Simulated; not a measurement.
# Sb4Br4S4, r2SCAN: a self-consistent calculation at fixed positions

Program: an electronic-structure code (development build), plane waves with its own PAW datasets. The cell is a crystal's, with a point defect. It was generated, and needn't be a real material. It carries a charge of -2 e.

## Input

Lengths are in Å, energies in eV and positions fractional. Keys for the starting density, mixing and convergence are left out.

```yaml
crystal:
  lattice:
    - [8.512312, 0.157452, -0.129268]
    - [0.186617, 9.887866, -0.046513]
    - [-0.06213, -0.018862, 3.848235]
  atoms:
    - { symbol: Sb, position: [0.109891, 0.1365, 0.290907] }
    - { symbol: Sb, position: [0.878133, 0.86197, 0.712589] }
    - { symbol: Sb, position: [0.59902, 0.362946, 0.236365] }
    - { symbol: Sb, position: [0.372425, 0.639091, 0.697797] }
    - { symbol: Br, position: [0.519718, 0.822714, 0.229106] }
    - { symbol: Br, position: [0.496159, 0.18441, 0.732306] }
    - { symbol: Br, position: [0.009842, 0.690018, 0.284131] }
    - { symbol: S, position: [0.97999, 0.335104, 0.761341] }
    - { symbol: S, position: [0.854225, 0.051365, 0.271591] }
    - { symbol: Br, position: [0.172254, 0.953048, 0.762677] }
    - { symbol: S, position: [0.335548, 0.454824, 0.239889] }
    - { symbol: S, position: [0.656652, 0.549016, 0.733652] }
kpoints:
  mp_grid: { grid: [2, 2, 5], shift: [0.0, 0.5, 0.5] }
magnetization:
  spin_polarized: false
scf:
  occupations: { method: fermi_dirac }
  lower_state_search: "off"
hamiltonian:
  pseudopotentials: { kind: paw }
  xc: r2scan
total_charge: -2
basis:
  ecutwfc: 500
```

## Result

- Free energy: -40779.2423 eV per cell, -3398.2702 eV per atom (its zero depends on the PAW datasets)
- Energy extrapolated to zero smearing: -40779.1641 eV per cell
- Valence electrons: 114
- k-points at the start of the run: 10
- Spin: not polarised

Electrons near each atom are the smooth valence density's integral over a sphere (radii in Å: Sb 1.40, Br 1.40, S 1.32). The spheres may overlap, only waves up to 11 Å⁻¹ are summed, and the values aren't ionic charges.

| Atom | Electrons |
|---|---|
| Sb 1 | 13.09 |
| Sb 2 | 13.10 |
| Sb 3 | 13.06 |
| Sb 4 | 13.02 |
| Br 5 | 6.12 |
| Br 6 | 6.18 |
| Br 7 | 6.19 |
| S 8 | 5.13 |
| S 9 | 5.45 |
| Br 10 | 6.32 |
| S 11 | 5.43 |
| S 12 | 5.33 |

Long-wave Fourier components of the smooth valence density, as the integral over the cell of the density times exp(-iG·r), in electrons:

| h k l | d, Å | Re | Im |
|---|---|---|---|
| 0 1 0 | 9.882 | 1.09 | 1.47 |
| 1 0 0 | 8.505 | -0.53 | -1.46 |
| 1 1 0 | 6.568 | 26.4 | 2.03 |
| 1 -1 0 | 6.331 | 25.9 | -0.71 |
| 0 2 0 | 4.941 | -4.92 | 0.88 |
| 1 2 0 | 4.343 | -21.3 | -2.81 |
| 2 0 0 | 4.252 | 15.9 | 0.33 |
| 1 -2 0 | 4.205 | 22.8 | 0.62 |
| 2 1 0 | 3.960 | -25.6 | -4.32 |
| 2 -1 0 | 3.854 | 24.5 | 3.18 |
| 0 0 1 | 3.847 | -8.41 | -0.22 |
| 0 1 -1 | 3.595 | 19.1 | -3.32 |
| 0 1 1 | 3.574 | -22.0 | -2.72 |
| 1 0 -1 | 3.546 | -2.57 | 1.50 |

This state isn't known to be the ground state.
